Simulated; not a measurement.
# Pr2Cs2Hg2Se6, a composed functional: a self-consistent calculation at fixed positions

Program: an electronic-structure code (development build), plane waves with its own PAW datasets. The cell is a known structure type with other elements put in, at an estimated volume. It was generated, and needn't be a real material.

## Input

Lengths are in Å, energies in eV and positions fractional. Keys for the starting density, mixing and convergence are left out.

```yaml
crystal:
  lattice:
    - [4.274378, 0.0, 0.0]
    - [2.137189, -7.908659, 0.0]
    - [0.0, 0.0, -11.144315]
  atoms:
    - { symbol: Pr, position: [0.0, 0.0, 0.0] }
    - { symbol: Pr, position: [0.0, 0.0, 0.5] }
    - { symbol: Cs, position: [0.74231, 0.51538, 0.75] }
    - { symbol: Cs, position: [0.25769, 0.48462, 0.25] }
    - { symbol: Hg, position: [0.45829, 0.08342, 0.75] }
    - { symbol: Hg, position: [0.54171, 0.91658, 0.25] }
    - { symbol: Se, position: [0.37863, 0.24274, 0.95287] }
    - { symbol: Se, position: [0.62137, 0.75726, 0.45287] }
    - { symbol: Se, position: [0.62137, 0.75726, 0.04713] }
    - { symbol: Se, position: [0.37863, 0.24274, 0.54713] }
    - { symbol: Se, position: [0.0596, 0.8808, 0.75] }
    - { symbol: Se, position: [0.9404, 0.1192, 0.25] }
kpoints:
  mp_grid: { grid: [4, 3, 2], shift: [0.5, 0.0, 0.5] }
magnetization:
  spin_polarized: false
scf:
  occupations: { method: fermi_dirac }
  lower_state_search: "off"
hamiltonian:
  pseudopotentials: { kind: paw }
  xc: { exchange: pbe, correlation: lyp }
basis:
  ecutwfc: 420
```

## Result

- Free energy: -85613.9484 eV per cell, -7134.4957 eV per atom (its zero depends on the PAW datasets)
- Energy extrapolated to zero smearing: -85613.4324 eV per cell
- Valence electrons: 180
- k-points at the start of the run: 6
- Spin: not polarised

Electrons near each atom are the smooth valence density's integral over a sphere (radii in Å: Pr 1.40, Cs 1.40, Hg 1.40, Se 1.40). The spheres may overlap, only waves up to 11 Å⁻¹ are summed, and the values aren't ionic charges.

| Atom | Electrons |
|---|---|
| Pr 1 | 10.43 |
| Pr 2 | 10.43 |
| Cs 3 | 6.69 |
| Cs 4 | 6.69 |
| Hg 5 | 18.73 |
| Hg 6 | 18.73 |
| Se 7 | 15.11 |
| Se 8 | 15.11 |
| Se 9 | 15.11 |
| Se 10 | 15.11 |
| Se 11 | 15.14 |
| Se 12 | 15.14 |

Long-wave Fourier components of the smooth valence density, as its integral over the cell times exp(-iG·r), in electrons:

| h k l | d, Å | Re | Im |
|---|---|---|---|
| 0 1 0 | 7.909 | 64.4 | 0.00 |
| 0 1 1 | 6.450 | 13.7 | 0.00 |
| 0 1 -1 | 6.450 | -13.7 | 0.00 |
| 0 0 2 | 5.572 | -8.32 | 0.00 |
| 0 1 2 | 4.555 | -17.5 | 0.00 |
| 0 1 -2 | 4.555 | -17.5 | 0.00 |
| 1 0 0 | 4.126 | -27.5 | 0.00 |
| 1 1 0 | 4.126 | -27.5 | 0.00 |
| 0 2 0 | 3.954 | -9.47 | 0.00 |
| 1 0 1 | 3.870 | 18.1 | 0.00 |
| 1 0 -1 | 3.870 | -18.1 | 0.00 |
| 1 1 1 | 3.870 | -18.1 | 0.00 |
| 1 1 -1 | 3.870 | 18.1 | 0.00 |
| 0 2 1 | 3.727 | 3.34 | 0.00 |

This state isn't known to be the ground state.
